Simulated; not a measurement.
# Ga4Lu4Sn4, PBEsol: a self-consistent calculation at fixed positions

Program: an electronic-structure code (development build), plane waves with its own PAW datasets. The cell is a known structure type with other elements put in, at an estimated volume. It was generated, and needn't be a real material.

## Input

Lengths are in Å, energies in eV and positions fractional. Keys for the starting density, mixing and convergence are left out.

```yaml
crystal:
  lattice:
    - [4.348412, 0.0, 0.0]
    - [-2.174206, 3.765837, 0.0]
    - [0.0, 0.0, 17.829253]
  atoms:
    - { symbol: Ga, position: [0.3333, 0.6667, 0.1617] }
    - { symbol: Ga, position: [0.6666, 0.3333, 0.6617] }
    - { symbol: Ga, position: [0.3333, 0.6667, 0.3383] }
    - { symbol: Ga, position: [0.6667, 0.3334, 0.8383] }
    - { symbol: Lu, position: [0.0, 0.0, 0.0] }
    - { symbol: Lu, position: [0.0, 0.0, 0.5] }
    - { symbol: Sn, position: [0.3333, 0.6667, 0.6162] }
    - { symbol: Sn, position: [0.6666, 0.3333, 0.1162] }
    - { symbol: Sn, position: [0.3333, 0.6667, 0.8838] }
    - { symbol: Sn, position: [0.6667, 0.3334, 0.3838] }
    - { symbol: Lu, position: [0.0, 0.0, 0.25] }
    - { symbol: Lu, position: [0.0, 0.0, 0.75] }
kpoints:
  mp_grid: { grid: [5, 5, 1], shift: [0.0, 0.0, 0.0] }
magnetization:
  spin_polarized: false
scf:
  occupations: { method: cold, width: 0.0374 }
  lower_state_search: "off"
hamiltonian:
  pseudopotentials: { kind: paw }
  xc: pbesol
basis:
  ecutwfc: 420
```

## Result

- Free energy: -97221.6776 eV per cell, -8101.8065 eV per atom (its zero depends on the PAW datasets)
- Energy extrapolated to zero smearing: -97221.6766 eV per cell
- Valence electrons: 208
- k-points at the start of the run: 9
- Spin: not polarised

Electrons near each atom are the smooth valence density's integral over a sphere (radii in Å: Ga 1.40, Lu 1.40, Sn 1.40). The spheres may overlap, only waves up to 11 Å⁻¹ are summed, and the values aren't ionic charges.

| Atom | Electrons |
|---|---|
| Ga 1 | 12.23 |
| Ga 2 | 12.23 |
| Ga 3 | 12.23 |
| Ga 4 | 12.23 |
| Lu 5 | 22.69 |
| Lu 6 | 22.69 |
| Sn 7 | 12.42 |
| Sn 8 | 12.42 |
| Sn 9 | 12.42 |
| Sn 10 | 12.42 |
| Lu 11 | 22.83 |
| Lu 12 | 22.83 |

Long-wave Fourier components of the smooth valence density, as its integral over the cell times exp(-iG·r), in electrons:

| h k l | d, Å | Re | Im |
|---|---|---|---|
| 0 0 2 | 8.915 | -16.3 | 0.00 |
| 0 0 4 | 4.457 | 14.4 | 0.00 |
| 0 1 0 | 3.766 | 37.0 | 0.01 |
| 1 0 0 | 3.766 | 37.0 | -0.01 |
| 1 -1 0 | 3.766 | 37.0 | -0.01 |
| 0 1 1 | 3.684 | 7.60 | 0.00 |
| 0 1 -1 | 3.684 | -7.60 | 0.00 |
| 1 0 1 | 3.684 | -7.60 | 0.00 |
| 1 0 -1 | 3.684 | 7.60 | 0.00 |
| 1 -1 1 | 3.684 | 7.60 | 0.00 |
| 1 -1 -1 | 3.684 | -7.60 | 0.00 |
| 0 1 2 | 3.469 | 6.53 | -0.01 |
| 0 1 -2 | 3.469 | 6.55 | 0.01 |
| 1 0 2 | 3.469 | 6.53 | 0.01 |

This state isn't known to be the ground state.
